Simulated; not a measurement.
# Br10Re4Ag2, a composed functional: a self-consistent calculation at fixed positions

Program: an electronic-structure code (development build), plane waves with its own PAW datasets. The cell is a known structure type with other elements put in, at an estimated volume. It was generated, and needn't be a real material.

## Input

Lengths are in Å, energies in eV and positions fractional. Keys for the starting density, mixing and convergence are left out.

```yaml
crystal:
  lattice:
    - [0.0, 6.712868, 0.0]
    - [7.945893, -3.356434, 0.0]
    - [0.788041, 0.0, -7.556084]
  atoms:
    - { symbol: Br, position: [0.47157, 0.1752, 0.5796] }
    - { symbol: Br, position: [0.29637, 0.8248, 0.9204] }
    - { symbol: Br, position: [0.52843, 0.8248, 0.4204] }
    - { symbol: Br, position: [0.70363, 0.1752, 0.0796] }
    - { symbol: Re, position: [0.33551, 0.20716, 0.93609] }
    - { symbol: Re, position: [0.12835, 0.79284, 0.56391] }
    - { symbol: Re, position: [0.66449, 0.79284, 0.06391] }
    - { symbol: Re, position: [0.87165, 0.20716, 0.43609] }
    - { symbol: Ag, position: [0.5, 0.5, 0.5] }
    - { symbol: Ag, position: [0.0, 0.5, 0.0] }
    - { symbol: Br, position: [0.13548, 0.4411, 0.68109] }
    - { symbol: Br, position: [0.69438, 0.5589, 0.81891] }
    - { symbol: Br, position: [0.86452, 0.5589, 0.31891] }
    - { symbol: Br, position: [0.30562, 0.4411, 0.18109] }
    - { symbol: Br, position: [0.075, 0.0, 0.25] }
    - { symbol: Br, position: [0.925, 0.0, 0.75] }
kpoints:
  mp_grid: { grid: [3, 3, 3], shift: [0.0, 0.0, 0.0] }
magnetization:
  spin_polarized: false
scf:
  occupations: { method: gaussian, width: 0.013 }
  lower_state_search: "off"
hamiltonian:
  pseudopotentials: { kind: paw }
  xc: { exchange: rpbe, correlation: lda }
basis:
  ecutwfc: 420
```

## Result

- Free energy: -87453.4523 eV per cell, -5465.8408 eV per atom (its zero depends on the PAW datasets)
- Energy extrapolated to zero smearing: -87453.4515 eV per cell
- Valence electrons: 168
- k-points at the start of the run: 10
- Spin: not polarised

Electrons near each atom are the smooth valence density's integral over a sphere (radii in Å: Br 1.40, Re 1.40, Ag 1.40). The spheres may overlap, only waves up to 11 Å⁻¹ are summed, and the values aren't ionic charges.

| Atom | Electrons |
|---|---|
| Br 1 | 6.08 |
| Br 2 | 6.08 |
| Br 3 | 6.08 |
| Br 4 | 6.08 |
| Re 5 | 13.07 |
| Re 6 | 13.07 |
| Re 7 | 13.07 |
| Re 8 | 13.07 |
| Ag 9 | 18.06 |
| Ag 10 | 18.06 |
| Br 11 | 6.11 |
| Br 12 | 6.11 |
| Br 13 | 6.11 |
| Br 14 | 6.11 |
| Br 15 | 6.01 |
| Br 16 | 6.01 |

Long-wave Fourier components of the smooth valence density, as its integral over the cell times exp(-iG·r), in electrons:

| h k l | d, Å | Re | Im |
|---|---|---|---|
| 0 1 0 | 7.903 | -20.6 | 0.00 |
| 1 0 0 | 6.179 | 3.77 | 0.00 |
| 1 -1 0 | 6.179 | 3.77 | 0.00 |
| 1 0 1 | 4.881 | 21.7 | 0.00 |
| 1 -1 -1 | 4.881 | -21.7 | 0.00 |
| 1 0 -1 | 4.691 | -5.03 | 0.00 |
| 1 -1 1 | 4.691 | 5.03 | 0.00 |
| 1 1 0 | 4.145 | -0.94 | 0.00 |
| 1 -2 0 | 4.145 | -0.94 | 0.00 |
| 0 2 0 | 3.951 | 4.96 | 0.00 |
| 0 0 2 | 3.778 | 47.3 | 0.00 |
| 1 1 1 | 3.766 | -56.7 | 0.00 |
| 1 -2 -1 | 3.766 | 56.7 | 0.00 |
| 0 1 2 | 3.555 | -4.52 | 0.00 |

This state isn't known to be the ground state.
